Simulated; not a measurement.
# AsCd, PBE: a self-consistent calculation at fixed positions

Program: an electronic-structure code (development build), plane waves with its own PAW datasets. The system is an isolated atom, molecule or cluster in a periodic box.

## Input

Lengths are in Å, energies in eV and positions fractional. Keys for the starting density, mixing and convergence are left out.

```yaml
crystal:
  lattice:
    - [8.768944, 0.0, 0.0]
    - [0.0, 9.646599, 0.0]
    - [0.0, 0.0, 10.184403]
  atoms:
    - { symbol: As, position: [0.437327, 0.259129, 0.41374] }
    - { symbol: Cd, position: [0.161714, 0.394291, 0.229538] }
kpoints:
  mp_grid: { grid: [1, 1, 1], shift: [0.0, 0.0, 0.0] }
magnetization:
  spin_polarized: false
scf:
  occupations: { method: fermi_dirac }
  lower_state_search: "off"
hamiltonian:
  pseudopotentials: { kind: paw }
  xc: pbe
basis:
  ecutwfc: 420
```

## Result

- Free energy: -13106.1447 eV per cell, -6553.0724 eV per atom (its zero depends on the PAW datasets)
- Energy extrapolated to zero smearing: -13105.9458 eV per cell
- Valence electrons: 35
- k-points at the start of the run: 1
- Spin: not polarised

Electrons near each atom are the smooth valence density's integral over a sphere (radii in Å: As 1.40, Cd 1.40). The spheres may overlap, only waves up to 11 Å⁻¹ are summed, and the values aren't ionic charges.

| Atom | Electrons |
|---|---|
| As 1 | 13.47 |
| Cd 2 | 18.54 |

Long-wave Fourier components of the smooth valence density, as its integral over the cell times exp(-iG·r), in electrons:

| h k l | d, Å | Re | Im |
|---|---|---|---|
| 0 0 1 | 10.184 | -9.94 | -26.4 |
| 0 1 0 | 9.647 | -15.8 | -26.0 |
| 1 0 0 | 8.769 | -3.25 | -21.5 |
| 0 1 1 | 7.004 | -19.4 | 25.0 |
| 0 1 -1 | 7.004 | 17.1 | -4.35 |
| 1 0 1 | 6.645 | -5.98 | -0.37 |
| 1 0 -1 | 6.645 | 30.0 | 5.48 |
| 1 1 0 | 6.489 | -21.4 | 19.0 |
| 1 -1 0 | 6.489 | 7.95 | 5.71 |
| 1 1 1 | 5.472 | 13.9 | 8.68 |
| 1 1 -1 | 5.472 | -10.7 | -28.1 |
| 1 -1 1 | 5.472 | 6.38 | 7.39 |
| 1 -1 -1 | 5.472 | -15.7 | 17.1 |
| 0 0 2 | 5.092 | -10.6 | 6.95 |

This state isn't known to be the ground state.
